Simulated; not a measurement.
# HfRb2F6, a composed functional: a self-consistent calculation at fixed positions

Program: an electronic-structure code (development build), plane waves with its own PAW datasets. The cell is a known structure type with other elements put in, at an estimated volume, with no exact symmetry. It was generated, and needn't be a real material.

## Input

Lengths are in Å, energies in eV and positions fractional. Keys for the starting density, mixing and convergence are left out.

```yaml
crystal:
  lattice:
    - [3.29535234, 5.53606645, -0.00822408]
    - [-3.15982638, 5.4578209, -0.08892022]
    - [0.06314201, -0.04388583, 4.94393596]
  atoms:
    - { symbol: Hf, position: [0.993976, 0.002661, 0.008511] }
    - { symbol: Rb, position: [0.332392, 0.332133, 0.692911] }
    - { symbol: Rb, position: [0.666595, 0.670763, 0.298547] }
    - { symbol: F, position: [0.161646, 0.673076, 0.194515] }
    - { symbol: F, position: [0.163979, 0.153869, 0.203428] }
    - { symbol: F, position: [0.678182, 0.14948, 0.193645] }
    - { symbol: F, position: [0.840105, 0.319853, 0.807479] }
    - { symbol: F, position: [0.319106, 0.841079, 0.805039] }
    - { symbol: F, position: [0.830329, 0.845729, 0.80024] }
kpoints:
  mp_grid: { grid: [3, 3, 4], shift: [0.5, 0.0, 0.0] }
magnetization:
  spin_polarized: false
scf:
  occupations: { method: fermi_dirac, width: 0.0212 }
  lower_state_search: "off"
hamiltonian:
  pseudopotentials: { kind: paw }
  xc:
    exchange: { pbe: { weight: 1.0, kappa: 1.194, mu: 0.1237 } }
    correlation: lyp
basis:
  ecutwfc: 420
```

## Result

- Free energy: -26814.6508 eV per cell, -2979.4056 eV per atom (its zero depends on the PAW datasets)
- Energy extrapolated to zero smearing: -26814.6508 eV per cell
- Valence electrons: 86
- k-points at the start of the run: 19
- Spin: not polarised

Electrons near each atom are the smooth valence density's integral over a sphere (radii in Å: Hf 1.40, Rb 1.40, F 0.96). The spheres may overlap, only waves up to 11 Å⁻¹ are summed, and the values aren't ionic charges.

| Atom | Electrons |
|---|---|
| Hf 1 | 24.39 |
| Rb 2 | 7.42 |
| Rb 3 | 7.43 |
| F 4 | 6.70 |
| F 5 | 6.72 |
| F 6 | 6.72 |
| F 7 | 6.70 |
| F 8 | 6.69 |
| F 9 | 6.71 |

Long-wave Fourier components of the smooth valence density, as its integral over the cell times exp(-iG·r), in electrons:

| h k l | d, Å | Re | Im |
|---|---|---|---|
| 1 0 0 | 5.625 | 23.5 | 0.82 |
| 0 1 0 | 5.505 | 24.7 | -0.17 |
| 1 1 0 | 5.495 | 23.0 | 0.76 |
| 0 0 1 | 4.942 | 30.3 | -1.28 |
| 1 0 1 | 3.737 | 22.6 | 0.14 |
| 0 1 -1 | 3.735 | 23.7 | 1.06 |
| 1 1 -1 | 3.708 | 23.1 | 0.93 |
| 1 0 -1 | 3.689 | 24.0 | 2.24 |
| 1 1 1 | 3.642 | 24.3 | -0.22 |
| 0 1 1 | 3.622 | 23.1 | -1.17 |
| 1 -1 0 | 3.226 | 15.8 | 1.84 |
| 2 1 0 | 3.220 | 15.7 | 0.21 |
| 1 2 0 | 3.152 | 15.5 | 0.04 |
| 2 0 0 | 2.813 | -4.08 | 0.98 |

This state isn't known to be the ground state.
